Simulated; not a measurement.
# La3Br3Ge, LDA: a self-consistent calculation at fixed positions

Program: an electronic-structure code (development build), plane waves with its own PAW datasets. The cell is a known structure type with other elements put in, at an estimated volume. It was generated, and needn't be a real material.

## Input

Lengths are in Å, energies in eV and positions fractional. Keys for the starting density, mixing and convergence are left out.

```yaml
crystal:
  lattice:
    - [6.090461, 0.0, 0.0]
    - [0.0, 6.090461, 0.0]
    - [0.0, 0.0, 6.090461]
  atoms:
    - { symbol: La, position: [0.5, 0.5, 0.0] }
    - { symbol: La, position: [0.0, 0.5, 0.5] }
    - { symbol: La, position: [0.5, 0.0, 0.5] }
    - { symbol: Br, position: [0.5, 0.0, 0.0] }
    - { symbol: Br, position: [0.0, 0.5, 0.0] }
    - { symbol: Br, position: [0.0, 0.0, 0.5] }
    - { symbol: Ge, position: [0.5, 0.5, 0.5] }
kpoints:
  mp_grid: { grid: [3, 3, 3], shift: [0.5, 0.5, 0.5] }
magnetization:
  spin_polarized: false
scf:
  occupations: { method: gaussian, width: 0.0142 }
  lower_state_search: "off"
hamiltonian:
  pseudopotentials: { kind: paw }
  xc: lda
basis:
  ecutwfc: 420
```

## Result

- Free energy: -30536.2417 eV per cell, -4362.3202 eV per atom (its zero depends on the PAW datasets)
- Energy extrapolated to zero smearing: -30536.2410 eV per cell
- Valence electrons: 68
- k-points at the start of the run: 4
- Spin: not polarised

Electrons near each atom are the smooth valence density's integral over a sphere (radii in Å: La 1.40, Br 1.40, Ge 1.40). The spheres may overlap, only waves up to 11 Å⁻¹ are summed, and the values aren't ionic charges.

| Atom | Electrons |
|---|---|
| La 1 | 8.22 |
| La 2 | 8.22 |
| La 3 | 8.22 |
| Br 4 | 6.12 |
| Br 5 | 6.12 |
| Br 6 | 6.12 |
| Ge 7 | 13.03 |

Long-wave Fourier components of the smooth valence density, as the integral over the cell of the density times exp(-iG·r), in electrons:

| h k l | d, Å | Re | Im |
|---|---|---|---|
| 0 0 1 | 6.090 | -15.5 | 0.00 |
| 0 1 0 | 6.090 | -15.5 | 0.00 |
| 1 0 0 | 6.090 | -15.5 | 0.00 |
| 0 1 1 | 4.307 | 0.81 | 0.00 |
| 0 1 -1 | 4.307 | 0.81 | 0.00 |
| 1 0 1 | 4.307 | 0.81 | 0.00 |
| 1 0 -1 | 4.307 | 0.81 | 0.00 |
| 1 1 0 | 4.307 | 0.81 | 0.00 |
| 1 -1 0 | 4.307 | 0.81 | 0.00 |
| 1 1 1 | 3.516 | -6.35 | 0.00 |
| 1 1 -1 | 3.516 | -6.35 | 0.00 |
| 1 -1 1 | 3.516 | -6.35 | 0.00 |
| 1 -1 -1 | 3.516 | -6.35 | 0.00 |
| 0 0 2 | 3.045 | 30.9 | 0.00 |

This state isn't known to be the ground state.
